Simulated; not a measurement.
# KNi2Sn9, a composed functional: a self-consistent calculation at fixed positions

Program: an electronic-structure code (development build), plane waves with its own PAW datasets. The cell is a known structure type with other elements put in, then strained and with its atoms displaced. It was generated, and needn't be a real material.

## Input

Lengths are in Å, energies in eV and positions fractional. Keys for the starting density, mixing and convergence are left out.

```yaml
crystal:
  lattice:
    - [4.364515, 7.551405, 0.003708]
    - [-4.358398, 7.547873, 0.010553]
    - [-0.0033, 0.003969, 4.203618]
  atoms:
    - { symbol: K, position: [0.001205, 0.005971, 0.008278] }
    - { symbol: Ni, position: [0.322859, 0.33944, 0.993057] }
    - { symbol: Ni, position: [0.663938, 0.672981, 0.00449] }
    - { symbol: Sn, position: [0.207044, 0.204847, 0.498348] }
    - { symbol: Sn, position: [0.785748, 0.415914, 0.491333] }
    - { symbol: Sn, position: [0.584154, 0.202596, 0.49107] }
    - { symbol: Sn, position: [0.790232, 0.792304, 0.507886] }
    - { symbol: Sn, position: [0.205097, 0.587848, 0.504413] }
    - { symbol: Sn, position: [0.418666, 0.793739, 0.497707] }
    - { symbol: Sn, position: [0.998205, 0.507934, 0.989463] }
    - { symbol: Sn, position: [0.50284, 0.49809, 0.993982] }
    - { symbol: Sn, position: [0.501453, 0.001064, 0.001365] }
kpoints:
  mp_grid: { grid: [3, 3, 4], shift: [0.5, 0.0, 0.0] }
magnetization:
  spin_polarized: false
scf:
  occupations: { method: methfessel_paxton, width: 0.2681 }
  lower_state_search: "off"
hamiltonian:
  pseudopotentials: { kind: paw }
  xc: { exchange: r2scan, correlation: pbe }
basis:
  ecutwfc: 500
```

## Result

- Free energy: -67574.5271 eV per cell, -5631.2106 eV per atom (its zero depends on the PAW datasets)
- Energy extrapolated to zero smearing: -67574.5194 eV per cell
- Valence electrons: 171
- k-points at the start of the run: 19
- Spin: not polarised

Electrons near each atom are the smooth valence density's integral over a sphere (radii in Å: K 1.40, Ni 1.38, Sn 1.40). The spheres may overlap, only waves up to 11 Å⁻¹ are summed, and the values aren't ionic charges.

| Atom | Electrons |
|---|---|
| K 1 | 7.86 |
| Ni 2 | 17.84 |
| Ni 3 | 17.88 |
| Sn 4 | 12.24 |
| Sn 5 | 12.25 |
| Sn 6 | 12.25 |
| Sn 7 | 12.27 |
| Sn 8 | 12.25 |
| Sn 9 | 12.26 |
| Sn 10 | 12.43 |
| Sn 11 | 12.41 |
| Sn 12 | 12.44 |

Long-wave Fourier components of the smooth valence density, as its integral over the cell times exp(-iG·r), in electrons:

| h k l | d, Å | Re | Im |
|---|---|---|---|
| 1 0 0 | 7.556 | -30.1 | 0.17 |
| 0 1 0 | 7.550 | -29.5 | 1.16 |
| 1 1 0 | 7.550 | -31.3 | -0.03 |
| 1 -1 0 | 4.362 | 18.0 | 1.49 |
| 2 1 0 | 4.361 | 18.7 | 1.96 |
| 1 2 0 | 4.358 | 17.4 | -2.63 |
| 0 0 1 | 4.204 | 6.52 | 0.28 |
| 2 0 0 | 3.778 | -5.16 | -3.18 |
| 0 2 0 | 3.775 | -3.81 | -1.01 |
| 2 2 0 | 3.775 | -3.11 | -2.09 |
| 0 1 1 | 3.676 | -13.2 | -1.06 |
| 1 1 1 | 3.676 | -14.3 | -0.83 |
| 1 0 -1 | 3.674 | -12.5 | -1.15 |
| 1 0 1 | 3.673 | -9.81 | 0.04 |

This state isn't known to be the ground state.
